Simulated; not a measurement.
# I8Nb2, PBE: a self-consistent calculation at fixed positions

Program: an electronic-structure code (development build), plane waves with its own PAW datasets. The cell is a known structure type with other elements put in, then strained and with its atoms displaced. It was generated, and needn't be a real material.

## Input

Lengths are in Å, energies in eV and positions fractional. Keys for the starting density, mixing and convergence are left out.

```yaml
crystal:
  lattice:
    - [-4.639173, 4.635679, 4.183516]
    - [4.642717, -4.635549, 4.187301]
    - [4.639302, 4.635678, -4.183371]
  atoms:
    - { symbol: I, position: [0.356055, 0.805625, 0.554337] }
    - { symbol: I, position: [0.76703, 0.698898, 0.415512] }
    - { symbol: I, position: [0.748649, 0.769738, 0.930776] }
    - { symbol: I, position: [0.83592, 0.37964, 0.06636] }
    - { symbol: I, position: [0.668775, 0.219785, 0.445543] }
    - { symbol: I, position: [0.161845, 0.624297, 0.928539] }
    - { symbol: I, position: [0.264922, 0.16693, 0.040645] }
    - { symbol: I, position: [0.203241, 0.244644, 0.538744] }
    - { symbol: Nb, position: [0.126594, 0.873641, 0.239678] }
    - { symbol: Nb, position: [0.886247, 0.134907, 0.762243] }
kpoints:
  mp_grid: { grid: [3, 3, 3], shift: [0.5, 0.0, 0.5] }
magnetization:
  spin_polarized: false
scf:
  occupations: { method: fermi_dirac }
  lower_state_search: "off"
hamiltonian:
  pseudopotentials: { kind: paw }
  xc: pbe
basis:
  ecutwfc: 420
```

## Result

- Free energy: -69209.4116 eV per cell, -6920.9412 eV per atom (its zero depends on the PAW datasets)
- Energy extrapolated to zero smearing: -69209.2435 eV per cell
- Valence electrons: 162
- k-points at the start of the run: 14
- Spin: not polarised

Electrons near each atom are the smooth valence density's integral over a sphere (radii in Å: I 1.40, Nb 1.40). The spheres may overlap, only waves up to 11 Å⁻¹ are summed, and the values aren't ionic charges.

| Atom | Electrons |
|---|---|
| I 1 | 15.05 |
| I 2 | 15.03 |
| I 3 | 15.06 |
| I 4 | 15.07 |
| I 5 | 15.03 |
| I 6 | 15.09 |
| I 7 | 15.05 |
| I 8 | 15.06 |
| Nb 9 | 11.01 |
| Nb 10 | 10.89 |

Long-wave Fourier components of the smooth valence density, as its integral over the cell times exp(-iG·r), in electrons:

| h k l | d, Å | Re | Im |
|---|---|---|---|
| 0 0 1 | 6.560 | 1.04 | -1.07 |
| 1 -1 0 | 6.559 | -2.31 | -9.65 |
| 0 1 0 | 6.219 | 6.36 | 0.41 |
| 1 0 -1 | 6.214 | 18.5 | -1.46 |
| 1 0 0 | 6.213 | 19.0 | 1.39 |
| 0 1 -1 | 6.213 | -12.2 | 2.21 |
| 1 -1 -1 | 4.641 | 30.5 | -4.25 |
| 1 -1 1 | 4.636 | -30.4 | -5.15 |
| 1 1 -1 | 4.185 | -4.18 | 4.67 |
| 0 1 1 | 3.719 | -12.3 | 4.21 |
| 1 -2 0 | 3.719 | 12.8 | -3.10 |
| 1 0 -2 | 3.717 | 17.7 | -6.60 |
| 2 -1 -1 | 3.717 | -19.0 | 3.71 |
| 1 0 1 | 3.717 | 23.5 | 0.06 |

This state isn't known to be the ground state.
